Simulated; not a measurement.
# SrCl2, PBE: a self-consistent calculation at fixed positions

Program: an electronic-structure code (development build), plane waves with its own PAW datasets. The cell is a known structure type with other elements put in, then strained and with its atoms displaced. It was generated, and needn't be a real material.

## Input

Lengths are in Å, energies in eV and positions fractional. Keys for the starting density, mixing and convergence are left out.

```yaml
crystal:
  lattice:
    - [-0.034786, 3.299341, 3.32356]
    - [3.319024, -0.017921, 3.306695]
    - [3.320333, 3.283785, -0.01923]
  atoms:
    - { symbol: Sr, position: [0.010946, 0.029916, 0.99331] }
    - { symbol: Cl, position: [0.237839, 0.24739, 0.342876] }
    - { symbol: Cl, position: [0.714982, 0.768944, 0.698718] }
kpoints:
  mp_grid: { grid: [5, 5, 5], shift: [0.5, 0.0, 0.0] }
magnetization:
  spin_polarized: false
scf:
  occupations: { method: fermi_dirac, width: 0.1095 }
  lower_state_search: "off"
hamiltonian:
  pseudopotentials: { kind: paw }
  xc: pbe
basis:
  ecutwfc: 420
```

## Result

- Free energy: -5709.4461 eV per cell, -1903.1487 eV per atom (its zero depends on the PAW datasets)
- Energy extrapolated to zero smearing: -5709.4461 eV per cell
- Valence electrons: 24
- k-points at the start of the run: 63
- Spin: not polarised

Electrons near each atom are the smooth valence density's integral over a sphere (radii in Å: Sr 1.40, Cl 1.28). The spheres may overlap, only waves up to 11 Å⁻¹ are summed, and the values aren't ionic charges.

| Atom | Electrons |
|---|---|
| Sr 1 | 8.15 |
| Cl 2 | 6.37 |
| Cl 3 | 6.35 |

Long-wave Fourier components of the smooth valence density, as its integral over the cell times exp(-iG·r), in electrons:

| h k l | d, Å | Re | Im |
|---|---|---|---|
| 1 0 0 | 3.860 | 5.30 | -0.50 |
| 0 0 1 | 3.836 | 1.85 | 0.78 |
| 0 1 0 | 3.834 | 6.47 | -1.14 |
| 1 1 1 | 3.807 | 9.90 | -1.40 |
| 0 1 1 | 3.337 | -2.31 | 0.63 |
| 1 1 0 | 3.325 | -3.09 | -2.15 |
| 1 0 1 | 3.300 | -1.86 | -0.26 |
| 1 0 -1 | 2.368 | 7.35 | 0.84 |
| 1 -1 0 | 2.358 | 7.72 | 1.29 |
| 0 1 -1 | 2.343 | 7.03 | -0.41 |
| 1 2 1 | 2.342 | 7.19 | -1.65 |
| 2 1 1 | 2.341 | 7.03 | -0.48 |
| 1 1 2 | 2.335 | 5.92 | -1.02 |
| 1 -1 -1 | 2.021 | 1.45 | -0.10 |

This state isn't known to be the ground state.
